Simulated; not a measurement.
# CoRh2Si2, a composed functional: a self-consistent calculation at fixed positions

Program: an electronic-structure code (development build), plane waves with its own PAW datasets. The cell is a known structure type with other elements put in, then strained and with its atoms displaced. It was generated, and needn't be a real material.

## Input

Lengths are in Å, energies in eV and positions fractional. Keys for the starting density, mixing and convergence are left out.

```yaml
crystal:
  lattice:
    - [-0.002623, 3.728509, 0.04716]
    - [3.753987, -0.002623, -0.008393]
    - [1.885964, 1.805172, -4.610759]
  atoms:
    - { symbol: Co, position: [0.004914, 0.963059, 0.043254] }
    - { symbol: Rh, position: [0.753816, 0.239041, 0.530285] }
    - { symbol: Rh, position: [0.214294, 0.689787, 0.483765] }
    - { symbol: Si, position: [0.346407, 0.330495, 0.267179] }
    - { symbol: Si, position: [0.610892, 0.664866, 0.744157] }
kpoints:
  mp_grid: { grid: [5, 5, 4], shift: [0.0, 0.5, 0.0] }
magnetization:
  spin_polarized: false
scf:
  occupations: { method: methfessel_paxton, width: 0.0265 }
  lower_state_search: "off"
hamiltonian:
  pseudopotentials: { kind: paw }
  xc: { exchange: pbe, correlation: lyp }
basis:
  ecutwfc: 420
```

## Result

- Free energy: -19196.5420 eV per cell, -3839.3084 eV per atom (its zero depends on the PAW datasets)
- Energy extrapolated to zero smearing: -19196.5421 eV per cell
- Valence electrons: 59
- k-points at the start of the run: 51
- Spin: not polarised

Electrons near each atom are the smooth valence density's integral over a sphere (radii in Å: Co 1.39, Rh 1.40, Si 1.40). The spheres may overlap, only waves up to 11 Å⁻¹ are summed, and the values aren't ionic charges.

| Atom | Electrons |
|---|---|
| Co 1 | 16.40 |
| Rh 2 | 17.42 |
| Rh 3 | 17.41 |
| Si 4 | 4.95 |
| Si 5 | 4.85 |

Long-wave Fourier components of the smooth valence density, as its integral over the cell times exp(-iG·r), in electrons:

| h k l | d, Å | Re | Im |
|---|---|---|---|
| 0 0 1 | 4.629 | -13.5 | -2.76 |
| 1 0 0 | 3.488 | 14.4 | -0.43 |
| 0 1 1 | 3.484 | 17.9 | 0.80 |
| 0 1 0 | 3.474 | 8.01 | 2.27 |
| 1 0 1 | 3.428 | 4.34 | -4.60 |
| 1 -1 0 | 2.647 | -6.25 | -0.47 |
| 1 1 1 | 2.643 | -3.63 | -5.55 |
| 1 0 -1 | 2.407 | 12.0 | 2.85 |
| 0 1 2 | 2.389 | 3.84 | -4.48 |
| 0 1 -1 | 2.379 | 10.6 | 5.38 |
| 1 0 2 | 2.348 | 16.6 | -5.82 |
| 1 -1 -1 | 2.319 | 27.0 | -1.20 |
| 0 0 2 | 2.314 | 24.1 | -6.93 |
| 1 1 0 | 2.310 | 25.2 | 7.17 |

This state isn't known to be the ground state.
